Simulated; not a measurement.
# Ge4Cu4Lu3, a composed functional: a self-consistent calculation at fixed positions

Program: an electronic-structure code (development build), plane waves with its own PAW datasets. The cell is a known structure type with other elements put in, at an estimated volume. It was generated, and needn't be a real material.

## Input

Lengths are in Å, energies in eV and positions fractional. Keys for the starting density, mixing and convergence are left out.

```yaml
crystal:
  lattice:
    - [0.0, 0.0, 4.093656]
    - [0.0, -6.50281, 0.0]
    - [6.798843, 3.251405, -2.046828]
  atoms:
    - { symbol: Ge, position: [0.5, 0.804, 0.0] }
    - { symbol: Ge, position: [0.5, 0.196, 0.0] }
    - { symbol: Cu, position: [0.3316, 0.1416, 0.6632] }
    - { symbol: Cu, position: [0.6684, 0.8584, 0.3368] }
    - { symbol: Cu, position: [0.3316, 0.5216, 0.6632] }
    - { symbol: Cu, position: [0.6684, 0.4784, 0.3368] }
    - { symbol: Lu, position: [0.1293, 0.1293, 0.2586] }
    - { symbol: Lu, position: [0.8707, 0.8707, 0.7414] }
    - { symbol: Lu, position: [0.0, 0.5, 0.0] }
    - { symbol: Ge, position: [0.211, 0.711, 0.422] }
    - { symbol: Ge, position: [0.789, 0.289, 0.578] }
kpoints:
  mp_grid: { grid: [5, 3, 3], shift: [0.5, 0.0, 0.0] }
magnetization:
  spin_polarized: false
scf:
  occupations: { method: fermi_dirac }
  lower_state_search: "off"
hamiltonian:
  pseudopotentials: { kind: paw }
  xc: { exchange: r2scan, correlation: pbe }
basis:
  ecutwfc: 500
```

## Result

- Free energy: -87963.3792 eV per cell, -7996.6708 eV per atom (its zero depends on the PAW datasets)
- Energy extrapolated to zero smearing: -87963.3475 eV per cell
- Valence electrons: 207
- k-points at the start of the run: 16
- Spin: not polarised

Electrons near each atom are the smooth valence density's integral over a sphere (radii in Å: Ge 1.40, Cu 1.40, Lu 1.40). The spheres may overlap, only waves up to 11 Å⁻¹ are summed, and the values aren't ionic charges.

| Atom | Electrons |
|---|---|
| Ge 1 | 13.29 |
| Ge 2 | 13.29 |
| Cu 3 | 18.85 |
| Cu 4 | 18.85 |
| Cu 5 | 18.85 |
| Cu 6 | 18.85 |
| Lu 7 | 22.91 |
| Lu 8 | 22.91 |
| Lu 9 | 22.90 |
| Ge 10 | 13.28 |
| Ge 11 | 13.28 |

Long-wave Fourier components of the smooth valence density, as its integral over the cell times exp(-iG·r), in electrons:

| h k l | d, Å | Re | Im |
|---|---|---|---|
| 0 0 1 | 6.799 | -13.8 | 0.00 |
| 0 1 0 | 5.867 | -2.11 | 0.00 |
| 0 1 -1 | 5.867 | -2.11 | 0.00 |
| 1 0 0 | 3.920 | -1.88 | 0.00 |
| 1 0 -1 | 3.920 | -1.88 | 0.00 |
| 0 1 1 | 3.718 | -3.28 | 0.00 |
| 0 1 -2 | 3.718 | -3.28 | 0.00 |
| 1 1 -1 | 3.464 | 13.3 | 0.00 |
| 1 -1 0 | 3.464 | 13.3 | 0.00 |
| 0 0 2 | 3.399 | -14.2 | 0.00 |
| 0 2 -1 | 3.251 | 14.3 | 0.00 |
| 1 1 0 | 3.087 | -19.7 | 0.00 |
| 1 1 -2 | 3.087 | -19.7 | 0.00 |
| 1 -1 1 | 3.087 | -19.7 | 0.00 |

This state isn't known to be the ground state.
